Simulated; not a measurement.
# NiBaZr2O5, r2SCAN: a self-consistent calculation at fixed positions

Program: an electronic-structure code (development build), plane waves with its own PAW datasets. The cell is a known structure type with other elements put in, at an estimated volume. It was generated, and needn't be a real material.

## Input

Lengths are in Å, energies in eV and positions fractional. Keys for the starting density, mixing and convergence are left out.

```yaml
crystal:
  lattice:
    - [0.0, 5.48866832, 0.0]
    - [3.57993628, 0.0, 0.0]
    - [1.78996814, 2.74433366, -5.39734824]
  atoms:
    - { symbol: Ni, position: [0.5, 0.5, 0.0] }
    - { symbol: Ba, position: [0.0, 0.0, 0.0] }
    - { symbol: Zr, position: [0.7028, 0.2028, 0.5944] }
    - { symbol: Zr, position: [0.2972, 0.7972, 0.4056] }
    - { symbol: O, position: [0.086, 0.325, 0.35] }
    - { symbol: O, position: [0.564, 0.325, 0.35] }
    - { symbol: O, position: [0.914, 0.675, 0.65] }
    - { symbol: O, position: [0.436, 0.675, 0.65] }
    - { symbol: O, position: [0.5, 0.0, 0.0] }
kpoints:
  mp_grid: { grid: [4, 5, 4], shift: [0.0, 0.0, 0.5] }
magnetization:
  spin_polarized: false
scf:
  occupations: { method: fermi_dirac }
  lower_state_search: "off"
hamiltonian:
  pseudopotentials: { kind: paw }
  xc: r2scan
basis:
  ecutwfc: 500
```

## Result

- Free energy: -23052.8450 eV per cell, -2561.4272 eV per atom (its zero depends on the PAW datasets)
- Energy extrapolated to zero smearing: -23052.8032 eV per cell
- Valence electrons: 82
- k-points at the start of the run: 26
- Spin: not polarised

Electrons near each atom are the smooth valence density's integral over a sphere (radii in Å: Ni 1.38, Ba 1.40, Zr 1.40, O 0.95). The spheres may overlap, only waves up to 11 Å⁻¹ are summed, and the values aren't ionic charges.

| Atom | Electrons |
|---|---|
| Ni 1 | 18.66 |
| Ba 2 | 7.48 |
| Zr 3 | 10.67 |
| Zr 4 | 10.67 |
| O 5 | 5.85 |
| O 6 | 5.85 |
| O 7 | 5.85 |
| O 8 | 5.85 |
| O 9 | 5.94 |

Long-wave Fourier components of the smooth valence density, as its integral over the cell times exp(-iG·r), in electrons:

| h k l | d, Å | Re | Im |
|---|---|---|---|
| 0 0 1 | 5.397 | 0.47 | 0.00 |
| 1 0 0 | 4.893 | -21.0 | 0.00 |
| 1 0 1 | 4.893 | -21.0 | 0.00 |
| 0 1 0 | 3.398 | -10.4 | 0.00 |
| 0 1 1 | 3.398 | -10.4 | 0.00 |
| 1 0 2 | 3.009 | -4.32 | 0.00 |
| 1 0 -1 | 3.009 | -4.32 | 0.00 |
| 1 1 1 | 2.998 | 1.96 | 0.00 |
| 1 -1 0 | 2.998 | 1.96 | 0.00 |
| 2 0 1 | 2.744 | 13.6 | 0.00 |
| 0 0 2 | 2.699 | 18.7 | 0.00 |
| 1 1 0 | 2.621 | 18.9 | 0.00 |
| 1 1 2 | 2.621 | 18.9 | 0.00 |
| 1 -1 1 | 2.621 | 18.9 | 0.00 |

This state isn't known to be the ground state.
